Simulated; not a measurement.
# GdP, r2SCAN +U with spin-orbit coupling: a self-consistent calculation at fixed positions

Program: an electronic-structure code (development build), plane waves with its own PAW datasets. The cell is a known structure type with other elements put in, at an estimated volume. It was generated, and needn't be a real material.

## Input

Lengths are in Å, energies in eV and positions fractional. Keys for the starting density, mixing and convergence are left out.

```yaml
crystal:
  lattice:
    - [0.0, 2.88662444, 2.88662444]
    - [2.88662444, 0.0, 2.88662444]
    - [2.88662444, 2.88662444, 0.0]
  atoms:
    - { symbol: Gd, position: [0.0, 0.0, 0.0] }
    - { symbol: P, position: [0.5, 0.5, 0.5] }
kpoints:
  mp_grid: { grid: [5, 5, 5], shift: [0.0, 0.0, 0.0] }
magnetization:
  noncollinear: true
  spin_orbit: true
scf:
  occupations: { method: fermi_dirac, width: 0.0444 }
hamiltonian:
  pseudopotentials: { kind: paw_fr }
  xc: r2scan
  hubbard:
    projectors: all-electron-ortho-atomic
    sites: [{ species: Gd, l: f, u_eff: 2.61 }]
basis:
  ecutwfc: 500
```

## Result

- Free energy: -10081.0821 eV per cell, -5040.5410 eV per atom (its zero depends on the PAW datasets)
- Energy extrapolated to zero smearing: -10081.0654 eV per cell
- Valence electrons: 23
- k-points at the start of the run: 63 (the crystal's symmetry wasn't imposed)
- Spin: spinor wavefunctions, with every site's spin moment under 0.01 μB

Electrons near each atom are the smooth valence density's integral over a sphere (radii in Å: Gd 1.40, P 1.39). The spheres may overlap, only waves up to 11 Å⁻¹ are summed, and the values aren't ionic charges.

| Atom | Electrons |
|---|---|
| Gd 1 | 15.80 |
| P 2 | 4.58 |

Eigenvalues of the Hubbard occupation matrices (spin and orbital together):

- Gd 1 4f: 0.00 0.00 0.00 0.00 0.01 0.01 0.74 0.74 0.98 0.98 0.99 0.99 1.00 1.00

Long-wave Fourier components of the smooth valence density, as its integral over the cell times exp(-iG·r), in electrons:

| h k l | d, Å | Re | Im |
|---|---|---|---|
| 0 1 0 | 3.333 | 9.13 | 0.00 |
| 1 0 0 | 3.333 | 9.15 | 0.00 |
| 0 0 1 | 3.333 | 9.13 | 0.00 |
| 1 1 1 | 3.333 | 9.13 | 0.00 |
| 0 1 1 | 2.887 | 11.8 | 0.00 |
| 1 0 1 | 2.887 | 11.8 | 0.00 |
| 1 1 0 | 2.887 | 11.8 | 0.00 |
| 1 -1 0 | 2.041 | 7.14 | 0.00 |
| 0 1 -1 | 2.041 | 7.15 | 0.00 |
| 1 0 -1 | 2.041 | 7.14 | 0.00 |
| 1 1 2 | 2.041 | 7.15 | 0.00 |
| 1 2 1 | 2.041 | 7.15 | 0.00 |
| 2 1 1 | 2.041 | 7.14 | 0.00 |
| 1 -1 1 | 1.741 | 5.25 | 0.00 |

A later search on this cell and these settings reached a lower state, so the state above isn't the ground state.
